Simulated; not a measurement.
# K2NiO2, ωPBEh: a self-consistent calculation at fixed positions

Program: an electronic-structure code (development build), plane waves with its own PAW datasets. The cell is strained, with displaced atoms. It was generated, and needn't be a real material.

## Input

Lengths are in Å, energies in eV and positions fractional. Keys for the starting density, mixing and convergence are left out.

```yaml
crystal:
  lattice:
    - [0.000267, 3.954276, 0.000418]
    - [3.953675, 0.000267, 0.000309]
    - [1.97647, 1.976592, -6.420251]
  atoms:
    - { symbol: K, position: [0.655243, 0.637844, 0.689227] }
    - { symbol: K, position: [0.364132, 0.351405, 0.313474] }
    - { symbol: Ni, position: [0.972462, 0.979834, 0.008009], spin: 2.0 }
    - { symbol: O, position: [0.892124, 0.883074, 0.260057] }
    - { symbol: O, position: [0.13478, 0.119171, 0.744303] }
kpoints:
  mp_grid: { grid: [5, 5, 3], shift: [0, 0, 0] }
magnetization:
  spin_polarized: true
scf:
  occupations: { method: fermi_dirac }
hamiltonian:
  pseudopotentials: { kind: paw }
  xc: wpbeh
basis:
  ecutwfc: 420
```

## Result

- Free energy: -10053.5746 eV per cell, -2010.7149 eV per atom (its zero depends on the PAW datasets)
- Energy extrapolated to zero smearing: -10053.5746 eV per cell
- Valence electrons: 48
- k-points at the start of the run: 38
- Spin: collinear
- Total spin moment of the cell: about 2.0 μB

Electrons near each atom are the smooth valence density's integral over a sphere (radii in Å: K 1.40, Ni 1.38, O 0.95). The spheres may overlap, only waves up to 11 Å⁻¹ are summed, and the values aren't ionic charges. The spin moments are the program's own, from other spheres that don't overlap.

| Atom | Electrons | Spin moment, μB |
|---|---|---|
| K 1 | 7.85 | 0.00 |
| K 2 | 7.85 | 0.00 |
| Ni 3 | 18.82 | 1.38 |
| O 4 | 5.74 | 0.25 |
| O 5 | 5.68 | 0.25 |

Long-wave Fourier components of the smooth valence density, as its integral over the cell times exp(-iG·r), in electrons:

| h k l | d, Å | Re | Im |
|---|---|---|---|
| 0 0 1 | 6.421 | 10.3 | -0.76 |
| 1 0 0 | 3.779 | 14.6 | 2.36 |
| 1 0 1 | 3.779 | 15.3 | 1.57 |
| 0 1 0 | 3.779 | 14.8 | 1.56 |
| 0 1 1 | 3.779 | 15.4 | 0.85 |
| 0 0 2 | 3.210 | -3.41 | -1.02 |
| 1 0 -1 | 2.905 | 15.9 | 2.90 |
| 0 1 -1 | 2.905 | 16.1 | 2.69 |
| 1 0 2 | 2.904 | 16.0 | 0.99 |
| 0 1 2 | 2.904 | 15.9 | 0.76 |
| 1 1 1 | 2.796 | 30.4 | 1.95 |
| 1 -1 0 | 2.796 | 30.9 | -0.96 |
| 1 1 0 | 2.564 | 10.1 | 3.67 |
| 1 1 2 | 2.563 | 6.30 | 2.79 |

This state isn't known to be the ground state.
